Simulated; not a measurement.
# PtNi, PBE with spin-orbit coupling: a self-consistent calculation at fixed positions

Program: an electronic-structure code (development build), plane waves with its own PAW datasets. The cell is a known structure type with other elements put in, at an estimated volume. It was generated, and needn't be a real material.

## Input

Lengths are in Å, energies in eV and positions fractional. Keys for the starting density, mixing and convergence are left out.

```yaml
crystal:
  lattice:
    - [2.922766, 0.0, 0.0]
    - [0.0, 2.922766, 0.0]
    - [0.0, 0.0, 2.922766]
  atoms:
    - { symbol: Pt, position: [0.0, 0.0, 0.0] }
    - { symbol: Ni, position: [0.5, 0.5, 0.5] }
kpoints:
  mp_grid: { grid: [6, 6, 6], shift: [0.0, 0.0, 0.0] }
magnetization:
  noncollinear: true
  spin_orbit: true
scf:
  occupations: { method: methfessel_paxton, width: 0.1967 }
hamiltonian:
  pseudopotentials: { kind: paw_fr }
  xc: pbe
basis:
  ecutwfc: 420
```

## Result

- Free energy: -18397.6099 eV per cell, -9198.8050 eV per atom (its zero depends on the PAW datasets)
- Energy extrapolated to zero smearing: -18397.6109 eV per cell
- Valence electrons: 36
- k-points at the start of the run: 20
- Spin: spinor wavefunctions, with every site's spin moment under 0.01 μB

Electrons near each atom are the smooth valence density's integral over a sphere (radii in Å: Pt 1.40, Ni 1.38). The spheres may overlap, only waves up to 11 Å⁻¹ are summed, and the values aren't ionic charges.

| Atom | Electrons |
|---|---|
| Pt 1 | 17.34 |
| Ni 2 | 18.13 |

Long-wave Fourier components of the smooth valence density, as the integral over the cell of the density times exp(-iG·r), in electrons:

| h k l | d, Å | Re | Im |
|---|---|---|---|
| 0 0 1 | 2.923 | -2.88 | 0.00 |
| 0 1 0 | 2.923 | -2.88 | 0.00 |
| 1 0 0 | 2.923 | -2.88 | 0.00 |
| 0 1 1 | 2.067 | 17.4 | 0.00 |
| 0 1 -1 | 2.067 | 17.4 | 0.00 |
| 1 0 1 | 2.067 | 17.4 | 0.00 |
| 1 0 -1 | 2.067 | 17.4 | 0.00 |
| 1 1 0 | 2.067 | 17.4 | 0.00 |
| 1 -1 0 | 2.067 | 17.4 | 0.00 |
| 1 1 1 | 1.688 | -4.44 | 0.00 |
| 1 1 -1 | 1.688 | -4.44 | 0.00 |
| 1 -1 1 | 1.688 | -4.44 | 0.00 |
| 1 -1 -1 | 1.688 | -4.44 | 0.00 |
| 0 0 2 | 1.461 | 10.7 | 0.00 |

This state isn't known to be the ground state.
